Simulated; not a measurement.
# Mo4Se8Ga, PBE: a self-consistent calculation at fixed positions

Program: an electronic-structure code (development build), plane waves with its own PAW datasets. The cell matches entry 4003979 of the Crystallography Open Database, at 1.014 times its volume per atom.

## Input

Lengths are in Å, energies in eV and positions fractional. Keys for the starting density, mixing and convergence are left out.

```yaml
crystal:
  lattice:
    - [3.627603, 2.094402, 5.840467]
    - [-3.627603, 2.094402, 5.840467]
    - [0.0, -4.188804, 5.840467]
  atoms:
    - { symbol: Mo, position: [0.4018, 0.4018, 0.4018] }
    - { symbol: Mo, position: [0.3976, 0.8051, 0.3976] }
    - { symbol: Mo, position: [0.3976, 0.3976, 0.8051] }
    - { symbol: Mo, position: [0.8051, 0.3976, 0.3976] }
    - { symbol: Se, position: [0.6353, 0.6353, 0.6353] }
    - { symbol: Se, position: [0.6395, 0.0897, 0.6395] }
    - { symbol: Se, position: [0.6395, 0.6395, 0.0897] }
    - { symbol: Se, position: [0.0897, 0.6395, 0.6395] }
    - { symbol: Se, position: [0.1365, 0.1365, 0.1365] }
    - { symbol: Se, position: [0.1384, 0.5905, 0.1384] }
    - { symbol: Se, position: [0.1384, 0.1384, 0.5905] }
    - { symbol: Se, position: [0.5905, 0.1384, 0.1384] }
    - { symbol: Ga, position: [0.0, 0.0, 0.0] }
kpoints:
  mp_grid: { grid: [3, 3, 3], shift: [0.0, 0.0, 0.0] }
magnetization:
  spin_polarized: false
scf:
  occupations: { method: fermi_dirac }
  lower_state_search: "off"
hamiltonian:
  pseudopotentials: { kind: paw }
  xc: pbe
basis:
  ecutwfc: 420
```

## Result

- Free energy: -67367.4493 eV per cell, -5182.1115 eV per atom (its zero depends on the PAW datasets)
- Energy extrapolated to zero smearing: -67367.3392 eV per cell
- Valence electrons: 197
- k-points at the start of the run: 6
- Spin: not polarised

Electrons near each atom are the smooth valence density's integral over a sphere (radii in Å: Mo 1.40, Se 1.40, Ga 1.40). The spheres may overlap, only waves up to 11 Å⁻¹ are summed, and the values aren't ionic charges.

| Atom | Electrons |
|---|---|
| Mo 1 | 12.80 |
| Mo 2 | 12.80 |
| Mo 3 | 12.80 |
| Mo 4 | 12.80 |
| Se 5 | 15.24 |
| Se 6 | 15.23 |
| Se 7 | 15.23 |
| Se 8 | 15.23 |
| Se 9 | 15.13 |
| Se 10 | 15.10 |
| Se 11 | 15.10 |
| Se 12 | 15.10 |
| Ga 13 | 12.20 |

Long-wave Fourier components of the smooth valence density, as its integral over the cell times exp(-iG·r), in electrons:

| h k l | d, Å | Re | Im |
|---|---|---|---|
| 0 0 1 | 5.914 | -12.9 | -9.73 |
| 0 1 0 | 5.914 | -12.9 | -9.73 |
| 1 0 0 | 5.914 | -12.9 | -9.73 |
| 1 1 1 | 5.840 | -14.2 | 9.96 |
| 0 1 1 | 5.106 | 8.80 | 0.11 |
| 1 0 1 | 5.106 | 8.80 | 0.11 |
| 1 1 0 | 5.106 | 8.80 | 0.11 |
| 0 1 -1 | 3.628 | 15.1 | 0.00 |
| 1 0 -1 | 3.628 | 15.1 | 0.00 |
| 1 -1 0 | 3.628 | 15.1 | 0.00 |
| 1 1 2 | 3.593 | 15.0 | -1.03 |
| 1 2 1 | 3.593 | 15.0 | -1.03 |
| 2 1 1 | 3.593 | 15.0 | -1.03 |
| 1 1 -1 | 3.092 | 15.8 | 10.8 |

This state isn't known to be the ground state.
